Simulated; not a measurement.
# Ag2Ce2, PBE: a self-consistent calculation at fixed positions

Program: an electronic-structure code (development build), plane waves with its own PAW datasets. The cell matches entry 1509184 of the Crystallography Open Database, at 0.974 times its volume per atom.

## Input

Lengths are in Å, energies in eV and positions fractional. Keys for the starting density, mixing and convergence are left out.

```yaml
crystal:
  lattice:
    - [3.70646449, 3.70646449, 0.0]
    - [3.70646449, -3.70646449, 0.0]
    - [0.0, 0.0, 3.77783797]
  atoms:
    - { symbol: Ag, position: [0.0, 0.0, 0.0] }
    - { symbol: Ag, position: [0.5, 0.5, 0.0] }
    - { symbol: Ce, position: [0.0, 0.5, 0.5] }
    - { symbol: Ce, position: [0.5, 0.0, 0.5] }
kpoints:
  mp_grid: { grid: [4, 4, 5], shift: [0.5, 0.5, 0.0] }
magnetization:
  spin_polarized: true
scf:
  occupations: { method: fermi_dirac }
hamiltonian:
  pseudopotentials: { kind: paw }
  xc: pbe
basis:
  ecutwfc: 420
```

## Result

- Free energy: -28332.8016 eV per cell, -7083.2004 eV per atom (its zero depends on the PAW datasets)
- Energy extrapolated to zero smearing: -28332.5518 eV per cell
- Valence electrons: 62
- k-points at the start of the run: 9
- Spin: collinear
- Total spin moment of the cell: about 2.3 μB

Electrons near each atom are the smooth valence density's integral over a sphere (radii in Å: Ag 1.40, Ce 1.40). The spheres may overlap, only waves up to 11 Å⁻¹ are summed, and the values aren't ionic charges. The spin moments are the program's own, from other spheres that don't overlap.

| Atom | Electrons | Spin moment, μB |
|---|---|---|
| Ag 1 | 18.11 | 0.02 |
| Ag 2 | 18.11 | 0.02 |
| Ce 3 | 9.32 | 0.98 |
| Ce 4 | 9.32 | 0.98 |

Long-wave Fourier components of the smooth valence density, as its integral over the cell times exp(-iG·r), in electrons:

| h k l | d, Å | Re | Im |
|---|---|---|---|
| 0 0 1 | 3.778 | 16.5 | 0.00 |
| 1 1 0 | 3.707 | 16.5 | 0.00 |
| 1 -1 0 | 3.707 | 16.5 | 0.00 |
| 1 1 1 | 2.646 | 29.9 | 0.00 |
| 1 1 -1 | 2.646 | 29.9 | 0.00 |
| 1 -1 1 | 2.646 | 29.9 | 0.00 |
| 1 -1 -1 | 2.646 | 29.9 | 0.00 |
| 0 2 0 | 2.621 | 29.6 | 0.00 |
| 2 0 0 | 2.621 | 29.6 | 0.00 |
| 0 2 1 | 2.153 | 13.9 | 0.00 |
| 0 2 -1 | 2.153 | 13.9 | 0.00 |
| 2 0 1 | 2.153 | 13.9 | 0.00 |
| 2 0 -1 | 2.153 | 13.9 | 0.00 |
| 0 0 2 | 1.889 | 17.6 | 0.00 |

This state isn't known to be the ground state. An open f shell has many self-consistent states, and a run often ends in a higher one.
